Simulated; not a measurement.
# BaSnAg2S4, r2SCAN: a self-consistent calculation at fixed positions

Program: an electronic-structure code (development build), plane waves with its own PAW datasets. The cell is strained, with displaced atoms. It was generated, and needn't be a real material.

## Input

Lengths are in Å, energies in eV and positions fractional. Keys for the starting density, mixing and convergence are left out.

```yaml
crystal:
  lattice:
    - [-3.444564, 3.779858, 3.515065]
    - [3.29168, -3.814221, 3.396787]
    - [3.624621, 3.972317, -3.55576]
  atoms:
    - { symbol: Ba, position: [0.996769, 0.995704, 0.994552] }
    - { symbol: Sn, position: [0.520912, 0.011338, 0.50651] }
    - { symbol: Ag, position: [0.20783, 0.483794, 0.701802] }
    - { symbol: Ag, position: [0.802961, 0.499586, 0.292829] }
    - { symbol: S, position: [0.532978, 0.396353, 0.542494] }
    - { symbol: S, position: [0.856992, 6.1e-05, 0.472808] }
    - { symbol: S, position: [0.475884, 0.989461, 0.852948] }
    - { symbol: S, position: [0.135193, 0.60756, 0.134299] }
kpoints:
  mp_grid: { grid: [4, 4, 4], shift: [0.0, 0.0, 0.0] }
magnetization:
  spin_polarized: false
scf:
  occupations: { method: cold, width: 0.0318 }
  lower_state_search: "off"
hamiltonian:
  pseudopotentials: { kind: paw }
  xc: r2scan
basis:
  ecutwfc: 500
```

## Result

- Free energy: -30840.7878 eV per cell, -3855.0985 eV per atom (its zero depends on the PAW datasets)
- Energy extrapolated to zero smearing: -30840.7878 eV per cell
- Valence electrons: 86
- k-points at the start of the run: 36
- Spin: not polarised

Electrons near each atom are the smooth valence density's integral over a sphere (radii in Å: Ba 1.40, Sn 1.40, Ag 1.40, S 1.32). The spheres may overlap, only waves up to 11 Å⁻¹ are summed, and the values aren't ionic charges.

| Atom | Electrons |
|---|---|
| Ba 1 | 7.35 |
| Sn 2 | 12.74 |
| Ag 3 | 18.08 |
| Ag 4 | 18.00 |
| S 5 | 5.53 |
| S 6 | 5.61 |
| S 7 | 5.44 |
| S 8 | 5.43 |

Long-wave Fourier components of the smooth valence density, as the integral over the cell of the density times exp(-iG·r), in electrons:

| h k l | d, Å | Re | Im |
|---|---|---|---|
| 0 0 1 | 5.276 | -17.0 | 1.20 |
| 0 1 -1 | 5.177 | -0.23 | 0.74 |
| 1 0 0 | 5.133 | 1.94 | 1.65 |
| 1 -1 0 | 5.041 | -15.8 | 1.81 |
| 1 0 -1 | 4.996 | -12.5 | 0.96 |
| 0 1 0 | 4.778 | -13.1 | -1.89 |
| 1 -1 1 | 3.873 | -17.8 | 1.05 |
| 1 1 -1 | 3.453 | 30.8 | -1.48 |
| 1 -1 -1 | 3.453 | 30.9 | -3.15 |
| 0 1 -2 | 3.121 | 34.0 | -8.47 |
| 1 0 1 | 3.047 | 32.4 | -10.4 |
| 2 -1 0 | 3.004 | 32.1 | 3.78 |
| 1 -2 1 | 2.971 | 32.5 | -10.8 |
| 1 0 -2 | 2.962 | 3.93 | 4.96 |

This state isn't known to be the ground state.
